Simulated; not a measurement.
# Tl8O4, PBE: a self-consistent calculation at fixed positions

Program: an electronic-structure code (development build), plane waves with its own PAW datasets. The cell is a crystal's, with a point defect. It was generated, and needn't be a real material.

## Input

Lengths are in Å, energies in eV and positions fractional. Keys for the starting density, mixing and convergence are left out.

```yaml
crystal:
  lattice:
    - [5.157651, 3.091637, 0.195421]
    - [-1.634942, 2.945669, -0.010172]
    - [0.326635, -1.817333, 12.450197]
  atoms:
    - { symbol: Tl, position: [0.144959, 0.436243, 0.872304] }
    - { symbol: O, position: [0.634544, 0.928633, 0.858403] }
    - { symbol: Tl, position: [0.357046, 0.037637, 0.126367] }
    - { symbol: Tl, position: [0.856285, 0.551857, 0.132797] }
    - { symbol: Tl, position: [0.051103, 0.195972, 0.382059] }
    - { symbol: Tl, position: [0.56766, 0.70757, 0.367036] }
    - { symbol: Tl, position: [0.438229, 0.320592, 0.638781] }
    - { symbol: Tl, position: [0.930539, 0.817367, 0.632197] }
    - { symbol: O, position: [0.205147, 0.637113, 0.239232] }
    - { symbol: Tl, position: [0.700921, 0.125634, 0.257148] }
    - { symbol: O, position: [0.297048, 0.895131, 0.742737] }
    - { symbol: O, position: [0.787378, 0.36813, 0.741476] }
kpoints:
  mp_grid: { grid: [3, 5, 2], shift: [0.5, 0.0, 0.0] }
magnetization:
  spin_polarized: false
scf:
  occupations: { method: fermi_dirac }
  lower_state_search: "off"
hamiltonian:
  pseudopotentials: { kind: paw }
  xc: pbe
basis:
  ecutwfc: 420
```

## Result

- Free energy: -93803.8406 eV per cell, -7816.9867 eV per atom (its zero depends on the PAW datasets)
- Energy extrapolated to zero smearing: -93803.6740 eV per cell
- Valence electrons: 128
- k-points at the start of the run: 16
- Spin: not polarised

Electrons near each atom are the smooth valence density's integral over a sphere (radii in Å: Tl 1.40, O 0.95). The spheres may overlap, only waves up to 11 Å⁻¹ are summed, and the values aren't ionic charges.

| Atom | Electrons |
|---|---|
| Tl 1 | 11.15 |
| O 2 | 5.17 |
| Tl 3 | 11.37 |
| Tl 4 | 11.60 |
| Tl 5 | 11.33 |
| Tl 6 | 11.84 |
| Tl 7 | 11.27 |
| Tl 8 | 11.25 |
| O 9 | 5.55 |
| Tl 10 | 12.40 |
| O 11 | 5.51 |
| O 12 | 5.42 |

Long-wave Fourier components of the smooth valence density, as its integral over the cell times exp(-iG·r), in electrons:

| h k l | d, Å | Re | Im |
|---|---|---|---|
| 0 0 1 | 12.458 | -5.17 | -9.87 |
| 0 0 2 | 6.229 | -33.4 | -6.08 |
| 1 0 0 | 6.012 | 0.92 | 2.28 |
| 1 0 -1 | 5.447 | -7.11 | -7.79 |
| 1 0 1 | 5.383 | 9.17 | -2.19 |
| 1 0 -2 | 4.359 | 2.46 | -7.82 |
| 1 0 2 | 4.293 | 5.63 | -3.12 |
| 0 0 3 | 4.153 | 4.30 | -1.67 |
| 1 0 -3 | 3.442 | -2.12 | 3.66 |
| 1 0 3 | 3.393 | -4.86 | 4.59 |
| 0 1 -1 | 3.340 | -3.43 | 4.18 |
| 0 1 0 | 3.333 | 0.60 | -2.50 |
| 0 1 -2 | 3.129 | -4.36 | 2.32 |
| 0 0 4 | 3.114 | -32.9 | 4.55 |

This state isn't known to be the ground state.
